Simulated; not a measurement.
# LiLaO2, PBE: a self-consistent calculation at fixed positions

Program: an electronic-structure code (development build), plane waves with its own PAW datasets. The cell is a known structure type with other elements put in, at an estimated volume. It was generated, and needn't be a real material.

## Input

Lengths are in Å, energies in eV and positions fractional. Keys for the starting density, mixing and convergence are left out.

```yaml
crystal:
  lattice:
    - [3.276689, 0.0, 0.0]
    - [-1.638345, 2.837701, 0.0]
    - [-1.638345, 0.9459, 5.523143]
  atoms:
    - { symbol: Li, position: [0.0, 0.0, 0.0] }
    - { symbol: La, position: [0.5, 0.5, 0.5] }
    - { symbol: O, position: [0.24, 0.76, 0.72] }
    - { symbol: O, position: [0.76, 0.24, 0.28] }
kpoints:
  mp_grid: { grid: [6, 6, 3], shift: [0.0, 0.0, 0.5] }
magnetization:
  spin_polarized: false
scf:
  occupations: { method: gaussian, width: 0.1703 }
  lower_state_search: "off"
hamiltonian:
  pseudopotentials: { kind: paw }
  xc: pbe
basis:
  ecutwfc: 420
```

## Result

- Free energy: -7593.6286 eV per cell, -1898.4072 eV per atom (its zero depends on the PAW datasets)
- Energy extrapolated to zero smearing: -7593.6286 eV per cell
- Valence electrons: 26
- k-points at the start of the run: 34
- Spin: not polarised

Electrons near each atom are the smooth valence density's integral over a sphere (radii in Å: Li 1.40, La 1.40, O 0.95). The spheres may overlap, only waves up to 11 Å⁻¹ are summed, and the values aren't ionic charges.

| Atom | Electrons |
|---|---|
| Li 1 | 2.55 |
| La 2 | 8.81 |
| O 3 | 5.76 |
| O 4 | 5.76 |

Long-wave Fourier components of the smooth valence density, as its integral over the cell times exp(-iG·r), in electrons:

| h k l | d, Å | Re | Im |
|---|---|---|---|
| 0 0 1 | 5.523 | -7.61 | 0.00 |
| 0 1 0 | 2.797 | -1.34 | 0.00 |
| 1 0 0 | 2.797 | -1.34 | 0.00 |
| 1 -1 -1 | 2.797 | -1.34 | 0.00 |
| 0 0 2 | 2.762 | -2.68 | 0.00 |
| 0 1 1 | 2.685 | -3.26 | 0.00 |
| 1 0 -1 | 2.685 | -3.26 | 0.00 |
| 1 -1 0 | 2.685 | -3.26 | 0.00 |
| 0 1 -1 | 2.341 | 11.3 | 0.00 |
| 1 -1 -2 | 2.341 | 11.3 | 0.00 |
| 1 0 1 | 2.341 | 11.3 | 0.00 |
| 0 1 2 | 2.155 | 1.76 | 0.00 |
| 1 -1 1 | 2.155 | 1.76 | 0.00 |
| 1 0 -2 | 2.155 | 1.76 | 0.00 |

This state isn't known to be the ground state.
